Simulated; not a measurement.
# LaO2, r2SCAN: a self-consistent calculation at fixed positions

Program: an electronic-structure code (development build), plane waves with its own PAW datasets. The cell is a known structure type with other elements put in, at an estimated volume, with no exact symmetry. It was generated, and needn't be a real material.

## Input

Lengths are in Å, energies in eV and positions fractional. Keys for the starting density, mixing and convergence are left out.

```yaml
crystal:
  lattice:
    - [-0.01324875, 2.98291282, 2.89659313]
    - [2.92080217, 0.04583239, 2.837512]
    - [2.87234996, 2.87537847, 0.0942846]
  atoms:
    - { symbol: La, position: [0.013667, 0.028926, 0.027162] }
    - { symbol: O, position: [0.310264, 0.160841, 0.301495] }
    - { symbol: O, position: [0.78871, 0.840646, 0.757591] }
kpoints:
  mp_grid: { grid: [5, 6, 6], shift: [0.5, 0.5, 0.5] }
magnetization:
  spin_polarized: true
scf:
  occupations: { method: fermi_dirac }
hamiltonian:
  pseudopotentials: { kind: paw }
  xc: r2scan
basis:
  ecutwfc: 500
```

## Result

- Free energy: -7404.7352 eV per cell, -2468.2451 eV per atom (its zero depends on the PAW datasets)
- Energy extrapolated to zero smearing: -7404.7134 eV per cell
- Valence electrons: 23
- k-points at the start of the run: 90
- Spin: collinear
- Total spin moment of the cell: about 1.0 μB

Electrons near each atom are the smooth valence density's integral over a sphere (radii in Å: La 1.40, O 0.95). The spheres may overlap, only waves up to 11 Å⁻¹ are summed, and the values aren't ionic charges. The spin moments are the program's own, from other spheres that don't overlap.

| Atom | Electrons | Spin moment, μB |
|---|---|---|
| La 1 | 8.27 | 0.01 |
| O 2 | 5.61 | 0.46 |
| O 3 | 5.59 | 0.53 |

Long-wave Fourier components of the smooth valence density, as its integral over the cell times exp(-iG·r), in electrons:

| h k l | d, Å | Re | Im |
|---|---|---|---|
| 1 0 0 | 3.389 | 4.24 | -0.23 |
| 1 1 1 | 3.370 | 1.40 | -0.39 |
| 0 1 0 | 3.296 | 9.79 | -0.91 |
| 0 0 1 | 3.223 | 3.20 | -0.54 |
| 1 0 1 | 2.903 | -3.87 | 3.15 |
| 0 1 1 | 2.902 | -4.35 | 0.19 |
| 1 1 0 | 2.817 | -3.81 | 1.42 |
| 2 1 1 | 2.078 | 5.63 | -5.28 |
| 1 -1 0 | 2.075 | 6.47 | -1.37 |
| 1 2 1 | 2.035 | 4.51 | -2.67 |
| 1 1 2 | 2.030 | 5.84 | -4.64 |
| 1 0 -1 | 2.008 | 7.58 | -0.66 |
| 0 1 -1 | 1.969 | 5.73 | 0.80 |
| 2 0 1 | 1.781 | 1.65 | -1.25 |

This state isn't known to be the ground state.
